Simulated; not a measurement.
# TbIrO6Ba2, PBE: a self-consistent calculation at fixed positions

Program: an electronic-structure code (development build), plane waves with its own PAW datasets. The cell is disordered. It was generated, and needn't be a real material.

## Input

Lengths are in Å, energies in eV and positions fractional. Keys for the starting density, mixing and convergence are left out.

```yaml
crystal:
  lattice:
    - [6.086626, 0.185975, 0.661378]
    - [0.440286, 5.448166, -0.652155]
    - [0.418008, -0.223562, 5.011907]
  atoms:
    - { symbol: Tb, position: [0.77691, 0.29884, 0.863635] }
    - { symbol: Ir, position: [0.325401, 0.743027, 0.010633] }
    - { symbol: O, position: [0.575754, 0.99914, 0.108709] }
    - { symbol: O, position: [0.369386, 0.391453, 0.674907] }
    - { symbol: O, position: [0.993993, 0.627759, 0.697987] }
    - { symbol: O, position: [0.432328, 0.118607, 0.782435] }
    - { symbol: O, position: [0.990555, 0.640918, 0.038453] }
    - { symbol: O, position: [0.218178, 0.760328, 0.557551] }
    - { symbol: Ba, position: [0.656281, 0.716492, 0.461969] }
    - { symbol: Ba, position: [0.169136, 0.292877, 0.261681] }
kpoints:
  mp_grid: { grid: [3, 4, 4], shift: [0.5, 0.0, 0.0] }
magnetization:
  spin_polarized: false
scf:
  occupations: { method: fermi_dirac }
  lower_state_search: "off"
hamiltonian:
  pseudopotentials: { kind: paw }
  xc: pbe
basis:
  ecutwfc: 420
```

## Result

- Free energy: -37168.8508 eV per cell, -3716.8851 eV per atom (its zero depends on the PAW datasets)
- Energy extrapolated to zero smearing: -37168.3643 eV per cell
- Valence electrons: 92
- k-points at the start of the run: 26
- Spin: not polarised

Electrons near each atom are the smooth valence density's integral over a sphere (radii in Å: Tb 1.40, Ir 1.40, O 0.95, Ba 1.40). The spheres may overlap, only waves up to 11 Å⁻¹ are summed, and the values aren't ionic charges.

| Atom | Electrons |
|---|---|
| Tb 1 | 16.87 |
| Ir 2 | 15.70 |
| O 3 | 5.51 |
| O 4 | 5.46 |
| O 5 | 5.50 |
| O 6 | 5.48 |
| O 7 | 5.55 |
| O 8 | 5.41 |
| Ba 9 | 7.51 |
| Ba 10 | 7.50 |

Long-wave Fourier components of the smooth valence density, as the integral over the cell of the density times exp(-iG·r), in electrons:

| h k l | d, Å | Re | Im |
|---|---|---|---|
| 1 0 0 | 5.964 | -6.37 | -6.20 |
| 0 1 0 | 5.392 | -10.3 | 5.94 |
| 0 0 1 | 4.865 | 18.3 | 14.9 |
| 1 1 0 | 4.286 | 3.45 | -0.05 |
| 1 0 1 | 4.223 | -8.64 | 1.37 |
| 0 1 -1 | 3.981 | -6.93 | 4.71 |
| 1 -1 0 | 3.764 | -28.0 | -1.33 |
| 1 0 -1 | 3.437 | 3.29 | 3.14 |
| 1 -1 1 | 3.429 | -12.2 | -10.0 |
| 0 1 1 | 3.330 | 10.6 | -8.50 |
| 1 1 1 | 3.229 | 5.33 | 6.21 |
| 1 1 -1 | 3.204 | 13.2 | -13.5 |
| 2 0 0 | 2.982 | -10.0 | 8.97 |
| 2 0 1 | 2.816 | -16.4 | 7.62 |

This state isn't known to be the ground state. Spin polarisation was switched off, and a magnetic state may lie much lower.
